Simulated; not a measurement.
# W2Zn2O8, PBEsol: a self-consistent calculation at fixed positions

Program: an electronic-structure code (development build), plane waves with its own PAW datasets. The cell matches entry 1520641 of the Crystallography Open Database, at 1.006 times its volume per atom.

## Input

Lengths are in Å, energies in eV and positions fractional. Keys for the starting density, mixing and convergence are left out.

```yaml
crystal:
  lattice:
    - [4.70817647, 0.0, 0.0]
    - [0.0, 5.74097719, 0.0]
    - [-0.053098, 0.0, 4.94648118]
  atoms:
    - { symbol: W, position: [0.0, 0.18258, 0.25] }
    - { symbol: W, position: [0.0, 0.81742, 0.75] }
    - { symbol: Zn, position: [0.5, 0.684, 0.25] }
    - { symbol: Zn, position: [0.5, 0.316, 0.75] }
    - { symbol: O, position: [0.2169, 0.1051, 0.9363] }
    - { symbol: O, position: [0.7831, 0.1051, 0.5637] }
    - { symbol: O, position: [0.7831, 0.8949, 0.0637] }
    - { symbol: O, position: [0.2169, 0.8949, 0.4363] }
    - { symbol: O, position: [0.2565, 0.3777, 0.3996] }
    - { symbol: O, position: [0.7435, 0.3777, 0.1004] }
    - { symbol: O, position: [0.7435, 0.6223, 0.6004] }
    - { symbol: O, position: [0.2565, 0.6223, 0.8996] }
kpoints:
  mp_grid: { grid: [4, 3, 4], shift: [0.5, 0.5, 0.5] }
magnetization:
  spin_polarized: false
scf:
  occupations: { method: fermi_dirac }
  lower_state_search: "off"
hamiltonian:
  pseudopotentials: { kind: paw }
  xc: pbesol
basis:
  ecutwfc: 420
```

## Result

- Free energy: -31565.0399 eV per cell, -2630.4200 eV per atom (its zero depends on the PAW datasets)
- Energy extrapolated to zero smearing: -31565.0399 eV per cell
- Valence electrons: 100
- k-points at the start of the run: 16
- Spin: not polarised

Electrons near each atom are the smooth valence density's integral over a sphere (radii in Å: W 1.40, Zn 1.40, O 0.95). The spheres may overlap, only waves up to 11 Å⁻¹ are summed, and the values aren't ionic charges.

| Atom | Electrons |
|---|---|
| W 1 | 13.56 |
| W 2 | 13.56 |
| Zn 3 | 11.45 |
| Zn 4 | 11.45 |
| O 5 | 5.76 |
| O 6 | 5.76 |
| O 7 | 5.76 |
| O 8 | 5.76 |
| O 9 | 5.74 |
| O 10 | 5.74 |
| O 11 | 5.74 |
| O 12 | 5.74 |

Long-wave Fourier components of the smooth valence density, as its integral over the cell times exp(-iG·r), in electrons:

| h k l | d, Å | Re | Im |
|---|---|---|---|
| 0 1 0 | 5.741 | 2.30 | 0.00 |
| 1 0 0 | 4.708 | 3.85 | 0.00 |
| 0 1 1 | 3.747 | -2.38 | 0.00 |
| 0 1 -1 | 3.747 | 2.38 | 0.00 |
| 1 1 0 | 3.640 | 18.1 | 0.00 |
| 1 -1 0 | 3.640 | 18.1 | 0.00 |
| 1 1 -1 | 2.944 | 26.8 | 0.00 |
| 1 -1 -1 | 2.944 | -26.8 | 0.00 |
| 1 1 1 | 2.920 | -26.4 | 0.00 |
| 1 -1 1 | 2.920 | 26.4 | 0.00 |
| 0 2 0 | 2.870 | -15.3 | 0.00 |
| 0 2 1 | 2.483 | -4.66 | 0.00 |
| 0 2 -1 | 2.483 | 4.66 | 0.00 |
| 0 0 2 | 2.473 | -10.8 | 0.00 |

This state isn't known to be the ground state.
